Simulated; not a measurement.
# O6Pr2Rb4, a composed functional: a self-consistent calculation at fixed positions

Program: an electronic-structure code (development build), plane waves with its own PAW datasets. The cell is a known structure type with other elements put in, at an estimated volume. It was generated, and needn't be a real material.

## Input

Lengths are in Å, energies in eV and positions fractional. Keys for the starting density, mixing and convergence are left out.

```yaml
crystal:
  lattice:
    - [5.675161, 3.820714, 0.0]
    - [5.675161, -3.820714, 0.0]
    - [0.0, 0.0, -6.35994]
  atoms:
    - { symbol: O, position: [0.1195, 0.1195, 0.0] }
    - { symbol: O, position: [0.8805, 0.8805, 0.5] }
    - { symbol: O, position: [0.8805, 0.8805, 0.0] }
    - { symbol: O, position: [0.1195, 0.1195, 0.5] }
    - { symbol: Pr, position: [0.0889, 0.9111, 0.75] }
    - { symbol: Pr, position: [0.9111, 0.0889, 0.25] }
    - { symbol: Rb, position: [0.4773, 0.1915, 0.75] }
    - { symbol: Rb, position: [0.5227, 0.8085, 0.25] }
    - { symbol: Rb, position: [0.8085, 0.5227, 0.75] }
    - { symbol: Rb, position: [0.1915, 0.4773, 0.25] }
    - { symbol: O, position: [0.35, 0.65, 0.818] }
    - { symbol: O, position: [0.65, 0.35, 0.318] }
kpoints:
  mp_grid: { grid: [3, 3, 3], shift: [0.0, 0.0, 0.5] }
magnetization:
  spin_polarized: false
scf:
  occupations: { method: cold, width: 0.0133 }
  lower_state_search: "off"
hamiltonian:
  pseudopotentials: { kind: paw }
  xc: { exchange: { rpw86: 0.15, slater: 0.85 }, correlation: lda }
basis:
  ecutwfc: 420
```

## Result

- Free energy: -29750.7018 eV per cell, -2479.2252 eV per atom (its zero depends on the PAW datasets)
- Energy extrapolated to zero smearing: -29750.7003 eV per cell
- Valence electrons: 98
- k-points at the start of the run: 8
- Spin: not polarised

Electrons near each atom are the smooth valence density's integral over a sphere (radii in Å: O 0.95, Pr 1.40, Rb 1.40). The spheres may overlap, only waves up to 11 Å⁻¹ are summed, and the values aren't ionic charges.

| Atom | Electrons |
|---|---|
| O 1 | 5.62 |
| O 2 | 5.62 |
| O 3 | 5.62 |
| O 4 | 5.62 |
| Pr 5 | 10.91 |
| Pr 6 | 10.91 |
| Rb 7 | 7.44 |
| Rb 8 | 7.44 |
| Rb 9 | 7.44 |
| Rb 10 | 7.44 |
| O 11 | 5.57 |
| O 12 | 5.57 |

Long-wave Fourier components of the smooth valence density, as its integral over the cell times exp(-iG·r), in electrons:

| h k l | d, Å | Re | Im |
|---|---|---|---|
| 0 1 0 | 6.339 | 18.5 | 0.00 |
| 1 0 0 | 6.339 | 18.5 | 0.00 |
| 1 1 0 | 5.675 | 19.3 | 0.00 |
| 0 1 1 | 4.490 | -7.55 | 3.76 |
| 0 1 -1 | 4.490 | 7.55 | 3.76 |
| 1 0 1 | 4.490 | 7.55 | -3.76 |
| 1 0 -1 | 4.490 | -7.55 | -3.76 |
| 1 -1 0 | 3.821 | 19.5 | 0.00 |
| 1 2 0 | 3.391 | 4.74 | 0.00 |
| 2 1 0 | 3.391 | 4.74 | 0.00 |
| 1 -1 1 | 3.275 | 21.0 | 3.86 |
| 1 -1 -1 | 3.275 | -21.0 | 3.86 |
| 0 0 2 | 3.180 | -17.3 | 7.16 |
| 0 2 0 | 3.169 | 5.61 | 0.00 |

This state isn't known to be the ground state.
